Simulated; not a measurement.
# CrO2H, a composed functional: a self-consistent calculation at fixed positions

Program: an electronic-structure code (development build), plane waves with its own PAW datasets. The cell matches entry 9012133 of the Crystallography Open Database, at 0.966 times its volume per atom.

## Input

Lengths are in Å, energies in eV and positions fractional. Keys for the starting density, mixing and convergence are left out.

```yaml
crystal:
  lattice:
    - [1.47540549, 0.85183043, 4.44186517]
    - [-1.47540549, 0.85183043, 4.44186517]
    - [0.0, -1.70365097, 4.44186517]
  atoms:
    - { symbol: Cr, position: [0.0, 0.0, 0.0] }
    - { symbol: O, position: [0.6, 0.6, 0.6] }
    - { symbol: O, position: [0.4091, 0.4091, 0.4091] }
    - { symbol: H, position: [0.4868, 0.4868, 0.4868] }
kpoints:
  mp_grid: { grid: [7, 7, 7], shift: [0.0, 0.0, 0.0] }
magnetization:
  spin_polarized: false
scf:
  occupations: { method: fermi_dirac }
hamiltonian:
  pseudopotentials: { kind: paw }
  xc: { exchange: { rpbe: 0.31, slater: 0.69 }, correlation: lda }
basis:
  ecutwfc: 420
```

## Result

- Free energy: -4489.4843 eV per cell, -1122.3711 eV per atom (its zero depends on the PAW datasets)
- Energy extrapolated to zero smearing: -4489.4070 eV per cell
- Valence electrons: 27
- k-points at the start of the run: 44
- Spin: not polarised

Electrons near each atom are the smooth valence density's integral over a sphere (radii in Å: Cr 1.40, O 0.95, H 0.66). The spheres may overlap, only waves up to 11 Å⁻¹ are summed, and the values aren't ionic charges.

| Atom | Electrons |
|---|---|
| Cr 1 | 14.51 |
| O 2 | 5.77 |
| O 3 | 5.90 |
| H 4 | 0.92 |

Long-wave Fourier components of the smooth valence density, as the integral over the cell of the density times exp(-iG·r), in electrons:

| h k l | d, Å | Re | Im |
|---|---|---|---|
| 1 1 1 | 4.442 | 13.0 | -0.36 |
| 0 1 0 | 2.510 | 1.36 | 0.16 |
| 1 0 0 | 2.510 | 1.36 | 0.16 |
| 0 0 1 | 2.510 | 1.36 | 0.16 |
| 1 1 0 | 2.386 | 11.0 | -0.08 |
| 0 1 1 | 2.386 | 11.0 | -0.08 |
| 1 0 1 | 2.386 | 11.0 | -0.08 |
| 2 2 2 | 2.221 | 1.49 | 1.22 |
| 1 2 1 | 2.028 | 2.52 | 0.66 |
| 2 1 1 | 2.028 | 2.52 | 0.66 |
| 1 1 2 | 2.028 | 2.52 | 0.66 |
| 2 2 1 | 1.845 | 11.0 | -0.91 |
| 1 2 2 | 1.845 | 11.0 | -0.91 |
| 2 1 2 | 1.845 | 11.0 | -0.91 |

This state isn't known to be the ground state. Spin polarisation was switched off, and a magnetic state may lie much lower.
